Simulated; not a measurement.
# Gd2B4Ru6, PBE: a self-consistent calculation at fixed positions

Program: an electronic-structure code (development build), plane waves with its own PAW datasets. The cell is strained, with displaced atoms. It was generated, and needn't be a real material.

## Input

Lengths are in Å, energies in eV and positions fractional. Keys for the starting density, mixing and convergence are left out.

```yaml
crystal:
  lattice:
    - [5.366647, -0.044251, 0.046293]
    - [-2.721647, 4.706111, -0.059466]
    - [0.05097, -0.046175, 5.899909]
  atoms:
    - { symbol: Gd, position: [0.006925, 0.987747, 0.975851] }
    - { symbol: Gd, position: [0.013559, 0.022894, 0.477024] }
    - { symbol: B, position: [0.321677, 0.658398, 0.998871] }
    - { symbol: B, position: [0.336661, 0.627825, 0.501907] }
    - { symbol: B, position: [0.670652, 0.317917, 0.007139] }
    - { symbol: B, position: [0.635372, 0.318608, 0.474824] }
    - { symbol: Ru, position: [0.514733, 0.054132, 0.241472] }
    - { symbol: Ru, position: [0.461546, 0.979887, 0.757876] }
    - { symbol: Ru, position: [0.468822, 0.508565, 0.256523] }
    - { symbol: Ru, position: [0.520312, 0.513218, 0.732044] }
    - { symbol: Ru, position: [0.008671, 0.515091, 0.281809] }
    - { symbol: Ru, position: [0.013578, 0.532622, 0.762496] }
kpoints:
  mp_grid: { grid: [4, 4, 3], shift: [0.5, 0.5, 0.5] }
magnetization:
  spin_polarized: false
scf:
  occupations: { method: fermi_dirac }
  lower_state_search: "off"
hamiltonian:
  pseudopotentials: { kind: paw }
  xc: pbe
basis:
  ecutwfc: 420
```

## Result

- Free energy: -54548.2260 eV per cell, -4545.6855 eV per atom (its zero depends on the PAW datasets)
- Energy extrapolated to zero smearing: -54547.4774 eV per cell
- Valence electrons: 144
- k-points at the start of the run: 24
- Spin: not polarised

Electrons near each atom are the smooth valence density's integral over a sphere (radii in Å: Gd 1.40, B 1.15, Ru 1.40). The spheres may overlap, only waves up to 11 Å⁻¹ are summed, and the values aren't ionic charges.

| Atom | Electrons |
|---|---|
| Gd 1 | 16.12 |
| Gd 2 | 16.12 |
| B 3 | 3.39 |
| B 4 | 3.81 |
| B 5 | 3.43 |
| B 6 | 3.68 |
| Ru 7 | 16.01 |
| Ru 8 | 15.70 |
| Ru 9 | 15.96 |
| Ru 10 | 15.74 |
| Ru 11 | 15.80 |
| Ru 12 | 15.78 |

Long-wave Fourier components of the smooth valence density, as its integral over the cell times exp(-iG·r), in electrons:

| h k l | d, Å | Re | Im |
|---|---|---|---|
| 0 0 1 | 5.899 | -2.38 | -0.18 |
| 1 -1 0 | 4.689 | -1.48 | -4.71 |
| 0 1 0 | 4.683 | -2.81 | 1.40 |
| 1 0 0 | 4.623 | -1.55 | -6.64 |
| 1 -1 1 | 3.712 | 0.23 | -2.36 |
| 0 1 -1 | 3.696 | 12.3 | 1.71 |
| 1 0 1 | 3.651 | 0.45 | 1.26 |
| 0 1 1 | 3.641 | -2.96 | 3.44 |
| 1 -1 -1 | 3.631 | -5.12 | -2.60 |
| 1 0 -1 | 3.626 | -1.01 | -0.13 |
| 0 0 2 | 2.949 | -30.5 | 10.3 |
| 1 -2 0 | 2.718 | 6.96 | -4.79 |
| 2 -1 0 | 2.683 | 6.15 | 0.02 |
| 1 1 0 | 2.680 | 7.26 | 2.83 |

This state isn't known to be the ground state.
